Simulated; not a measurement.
# Pb2Sb2B4Cl2, r2SCAN with spin-orbit coupling: a self-consistent calculation at fixed positions

Program: an electronic-structure code (development build), plane waves with its own PAW datasets. The cell is a known structure type with other elements put in, at an estimated volume. It was generated, and needn't be a real material.

## Input

Lengths are in Å, energies in eV and positions fractional. Keys for the starting density, mixing and convergence are left out.

```yaml
crystal:
  lattice:
    - [5.577896, 0.0, 0.0]
    - [2.788948, -6.095069, 0.0]
    - [0.0, 0.0, -5.423591]
  atoms:
    - { symbol: Pb, position: [0.3812, 0.2376, 0.75] }
    - { symbol: Pb, position: [0.6188, 0.7624, 0.25] }
    - { symbol: Sb, position: [0.0795, 0.841, 0.75] }
    - { symbol: Sb, position: [0.9205, 0.159, 0.25] }
    - { symbol: B, position: [0.2183, 0.0, 0.0] }
    - { symbol: B, position: [0.7817, 0.0, 0.5] }
    - { symbol: B, position: [0.7817, 0.0, 0.0] }
    - { symbol: B, position: [0.2183, 0.0, 0.5] }
    - { symbol: Cl, position: [0.7458, 0.5084, 0.75] }
    - { symbol: Cl, position: [0.2542, 0.4916, 0.25] }
kpoints:
  mp_grid: { grid: [4, 3, 4], shift: [0.5, 0.5, 0.5] }
magnetization:
  noncollinear: true
  spin_orbit: true
scf:
  occupations: { method: fermi_dirac, width: 0.0163 }
hamiltonian:
  pseudopotentials: { kind: paw_fr }
  xc: r2scan
basis:
  ecutwfc: 500
```

## Result

- Free energy: -39533.5138 eV per cell, -3953.3514 eV per atom (its zero depends on the PAW datasets)
- Energy extrapolated to zero smearing: -39533.5113 eV per cell
- Valence electrons: 84
- k-points at the start of the run: 12
- Spin: spinor wavefunctions, with every site's spin moment under 0.01 μB

Electrons near each atom are the smooth valence density's integral over a sphere (radii in Å: Pb 1.40, Sb 1.40, B 1.15, Cl 1.28). The spheres may overlap, only waves up to 11 Å⁻¹ are summed, and the values aren't ionic charges.

| Atom | Electrons |
|---|---|
| Pb 1 | 12.01 |
| Pb 2 | 12.01 |
| Sb 3 | 13.82 |
| Sb 4 | 13.82 |
| B 5 | 2.88 |
| B 6 | 2.88 |
| B 7 | 2.88 |
| B 8 | 2.88 |
| Cl 9 | 6.20 |
| Cl 10 | 6.20 |

Long-wave Fourier components of the smooth valence density, as its integral over the cell times exp(-iG·r), in electrons:

| h k l | d, Å | Re | Im |
|---|---|---|---|
| 0 1 0 | 6.095 | 13.6 | 0.00 |
| 1 0 0 | 5.072 | 6.71 | 0.00 |
| 1 1 0 | 5.072 | 6.72 | 0.00 |
| 0 1 1 | 4.052 | 0.27 | 0.00 |
| 0 1 -1 | 4.052 | -0.27 | 0.00 |
| 1 0 1 | 3.705 | 13.0 | 0.00 |
| 1 0 -1 | 3.705 | -13.0 | 0.00 |
| 1 1 1 | 3.705 | -13.0 | 0.00 |
| 1 1 -1 | 3.705 | 13.0 | 0.00 |
| 1 2 0 | 3.284 | 13.3 | 0.00 |
| 1 -1 0 | 3.284 | 13.3 | 0.00 |
| 0 2 0 | 3.047 | -9.61 | 0.00 |
| 1 2 1 | 2.809 | -34.1 | 0.00 |
| 1 2 -1 | 2.809 | 34.1 | 0.00 |

This state isn't known to be the ground state.
